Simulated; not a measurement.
# Rb2F2O4SSe, PBE: a self-consistent calculation at fixed positions

Program: an electronic-structure code (development build), plane waves with its own PAW datasets. The cell is a crystal's, with a point defect. It was generated, and needn't be a real material.

## Input

Lengths are in Å, energies in eV and positions fractional. Keys for the starting density, mixing and convergence are left out.

```yaml
crystal:
  lattice:
    - [7.389059, 0.018866, 0.000549]
    - [0.015433, 6.046357, -0.008445]
    - [-1.469195, -0.010409, 4.748165]
  atoms:
    - { symbol: Rb, position: [0.274978, 0.242273, 0.13348] }
    - { symbol: Rb, position: [0.722662, 0.738516, 0.836383] }
    - { symbol: F, position: [0.923741, 0.244784, 0.768929] }
    - { symbol: F, position: [0.119631, 0.738279, 0.24687] }
    - { symbol: O, position: [0.678995, 0.039868, 0.328165] }
    - { symbol: O, position: [0.297463, 0.546091, 0.647514] }
    - { symbol: O, position: [0.297219, 0.968353, 0.66787] }
    - { symbol: O, position: [0.673241, 0.472372, 0.313857] }
    - { symbol: S, position: [0.831294, 0.210187, 0.447688] }
    - { symbol: Se, position: [0.148635, 0.750048, 0.55393] }
kpoints:
  mp_grid: { grid: [3, 3, 4], shift: [0.0, 0.5, 0.0] }
magnetization:
  spin_polarized: false
scf:
  occupations: { method: fermi_dirac }
  lower_state_search: "off"
hamiltonian:
  pseudopotentials: { kind: paw }
  xc: pbe
basis:
  ecutwfc: 420
```

## Result

- Free energy: -16787.9518 eV per cell, -1678.7952 eV per atom (its zero depends on the PAW datasets)
- Energy extrapolated to zero smearing: -16787.9518 eV per cell
- Valence electrons: 78
- k-points at the start of the run: 19
- Spin: not polarised

Electrons near each atom are the smooth valence density's integral over a sphere (radii in Å: Rb 1.40, F 0.96, O 0.95, S 1.32, Se 1.40). The spheres may overlap, only waves up to 11 Å⁻¹ are summed, and the values aren't ionic charges.

| Atom | Electrons |
|---|---|
| Rb 1 | 7.45 |
| Rb 2 | 7.45 |
| F 3 | 6.83 |
| F 4 | 7.08 |
| O 5 | 5.79 |
| O 6 | 5.80 |
| O 7 | 5.70 |
| O 8 | 5.44 |
| S 9 | 7.15 |
| Se 10 | 18.42 |

Long-wave Fourier components of the smooth valence density, as its integral over the cell times exp(-iG·r), in electrons:

| h k l | d, Å | Re | Im |
|---|---|---|---|
| 1 0 0 | 7.059 | 10.6 | -9.68 |
| 0 1 0 | 6.046 | 0.60 | 9.89 |
| 0 0 1 | 4.748 | -18.6 | 3.07 |
| 1 0 -1 | 4.623 | -11.1 | 3.09 |
| 1 1 0 | 4.601 | 13.7 | 5.29 |
| 1 -1 0 | 4.583 | -12.4 | -4.81 |
| 0 1 -1 | 3.739 | 5.12 | -10.8 |
| 0 1 1 | 3.729 | -6.38 | -9.58 |
| 1 1 -1 | 3.682 | -29.7 | -8.13 |
| 1 -1 -1 | 3.663 | 27.2 | 4.59 |
| 2 0 0 | 3.530 | -24.7 | -12.0 |
| 1 0 1 | 3.491 | 0.62 | 11.2 |
| 2 0 -1 | 3.345 | 20.8 | 8.60 |
| 2 1 0 | 3.054 | 21.7 | -3.77 |

This state isn't known to be the ground state.
